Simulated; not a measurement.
# Eu4H8, PBE: a self-consistent calculation at fixed positions

Program: an electronic-structure code (development build), plane waves with its own PAW datasets. The cell is disordered. It was generated, and needn't be a real material.

## Input

Lengths are in Å, energies in eV and positions fractional. Keys for the starting density, mixing and convergence are left out.

```yaml
crystal:
  lattice:
    - [5.795773, -0.429723, -1.021632]
    - [0.575373, 5.273152, 0.534064]
    - [0.249183, 0.369838, 5.975207]
  atoms:
    - { symbol: Eu, position: [0.940486, 0.730229, 0.902658] }
    - { symbol: Eu, position: [0.425896, 0.022304, 0.762487] }
    - { symbol: Eu, position: [0.146791, 0.546983, 0.451818] }
    - { symbol: Eu, position: [0.613448, 0.299118, 0.243294] }
    - { symbol: H, position: [0.054429, 0.281644, 0.982591] }
    - { symbol: H, position: [0.205009, 0.185565, 0.218725] }
    - { symbol: H, position: [0.065091, 0.965117, 0.533004] }
    - { symbol: H, position: [0.648498, 0.411362, 0.816543] }
    - { symbol: H, position: [0.492077, 0.864228, 0.412767] }
    - { symbol: H, position: [0.765523, 0.835116, 0.222092] }
    - { symbol: H, position: [0.980711, 0.025317, 0.305051] }
    - { symbol: H, position: [0.829091, 0.387672, 0.699469] }
kpoints:
  mp_grid: { grid: [3, 4, 3], shift: [0.5, 0.0, 0.5] }
magnetization:
  spin_polarized: false
scf:
  occupations: { method: fermi_dirac }
  lower_state_search: "off"
hamiltonian:
  pseudopotentials: { kind: paw }
  xc: pbe
basis:
  ecutwfc: 420
```

## Result

- Free energy: -35163.2484 eV per cell, -2930.2707 eV per atom (its zero depends on the PAW datasets)
- Energy extrapolated to zero smearing: -35161.6491 eV per cell
- Valence electrons: 76
- k-points at the start of the run: 19
- Spin: not polarised

Electrons near each atom are the smooth valence density's integral over a sphere (radii in Å: Eu 1.40, H 0.66). The spheres may overlap, only waves up to 11 Å⁻¹ are summed, and the values aren't ionic charges.

| Atom | Electrons |
|---|---|
| Eu 1 | 14.80 |
| Eu 2 | 14.78 |
| Eu 3 | 14.77 |
| Eu 4 | 14.72 |
| H 5 | 0.54 |
| H 6 | 0.54 |
| H 7 | 0.61 |
| H 8 | 0.59 |
| H 9 | 0.58 |
| H 10 | 0.56 |
| H 11 | 0.54 |
| H 12 | 0.57 |

Long-wave Fourier components of the smooth valence density, as its integral over the cell times exp(-iG·r), in electrons:

| h k l | d, Å | Re | Im |
|---|---|---|---|
| 0 0 1 | 5.850 | -0.88 | 2.74 |
| 1 0 0 | 5.841 | 0.28 | -2.27 |
| 0 1 0 | 5.254 | -3.91 | 1.42 |
| 1 0 -1 | 4.460 | -5.83 | 11.1 |
| 0 1 1 | 4.286 | -5.86 | 20.0 |
| 1 1 0 | 3.986 | -10.7 | 21.2 |
| 1 0 1 | 3.870 | 7.81 | 14.6 |
| 1 -1 0 | 3.830 | -18.8 | -21.4 |
| 0 1 -1 | 3.616 | 21.4 | -10.0 |
| 1 -1 -1 | 3.578 | 4.23 | -12.5 |
| 1 1 1 | 3.345 | 5.34 | -20.7 |
| 1 1 -1 | 3.246 | -8.88 | 16.8 |
| 1 -1 1 | 2.928 | 13.8 | -15.5 |
| 0 0 2 | 2.925 | -8.87 | 15.4 |

This state isn't known to be the ground state.
